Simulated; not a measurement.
# N8, PBE: a self-consistent calculation at fixed positions

Program: an electronic-structure code (development build), plane waves with its own PAW datasets. The cell matches entry 9008571 of the Crystallography Open Database, at 1.000 times its volume per atom.

## Input

Lengths are in Å, energies in eV and positions fractional. Keys for the starting density, mixing and convergence are left out.

```yaml
crystal:
  lattice:
    - [5.644, 0.0, 0.0]
    - [0.0, 5.644, 0.0]
    - [0.0, 0.0, 5.644]
  atoms:
    - { symbol: "N", position: [0.054, 0.054, 0.054] }
    - { symbol: "N", position: [0.446, 0.946, 0.554] }
    - { symbol: "N", position: [0.554, 0.446, 0.946] }
    - { symbol: "N", position: [0.946, 0.554, 0.446] }
    - { symbol: "N", position: [0.946, 0.946, 0.946] }
    - { symbol: "N", position: [0.554, 0.054, 0.446] }
    - { symbol: "N", position: [0.446, 0.554, 0.054] }
    - { symbol: "N", position: [0.054, 0.446, 0.554] }
kpoints:
  mp_grid: { grid: [3, 3, 3], shift: [0.5, 0.5, 0.5] }
magnetization:
  spin_polarized: false
scf:
  occupations: { method: fermi_dirac }
  lower_state_search: "off"
hamiltonian:
  pseudopotentials: { kind: paw }
  xc: pbe
basis:
  ecutwfc: 420
```

## Result

- Free energy: -3071.4825 eV per cell, -383.9353 eV per atom (its zero depends on the PAW datasets)
- Energy extrapolated to zero smearing: -3071.4825 eV per cell
- Valence electrons: 40
- k-points at the start of the run: 4
- Spin: not polarised

Electrons near each atom are the smooth valence density's integral over a sphere (radii in Å: N 1.02). The spheres may overlap, only waves up to 11 Å⁻¹ are summed, and the values aren't ionic charges.

| Atom | Electrons |
|---|---|
| N 1 | 5.70 |
| N 2 | 5.70 |
| N 3 | 5.70 |
| N 4 | 5.70 |
| N 5 | 5.70 |
| N 6 | 5.70 |
| N 7 | 5.70 |
| N 8 | 5.70 |

Long-wave Fourier components of the smooth valence density, as its integral over the cell times exp(-iG·r), in electrons:

| h k l | d, Å | Re | Im |
|---|---|---|---|
| 1 1 1 | 3.259 | 23.0 | 0.00 |
| 1 1 -1 | 3.259 | 23.0 | 0.00 |
| 1 -1 1 | 3.259 | 23.0 | 0.00 |
| 1 -1 -1 | 3.259 | 23.0 | 0.00 |
| 0 0 2 | 2.822 | 18.9 | 0.00 |
| 0 2 0 | 2.822 | 18.9 | 0.00 |
| 2 0 0 | 2.822 | 18.9 | 0.00 |
| 0 2 1 | 2.524 | -4.98 | 0.00 |
| 0 2 -1 | 2.524 | 4.98 | 0.00 |
| 1 0 2 | 2.524 | -4.98 | 0.00 |
| 1 0 -2 | 2.524 | 4.98 | 0.00 |
| 2 1 0 | 2.524 | -4.98 | 0.00 |
| 2 -1 0 | 2.524 | 4.98 | 0.00 |
| 1 1 2 | 2.304 | -4.11 | 0.00 |

This state isn't known to be the ground state.
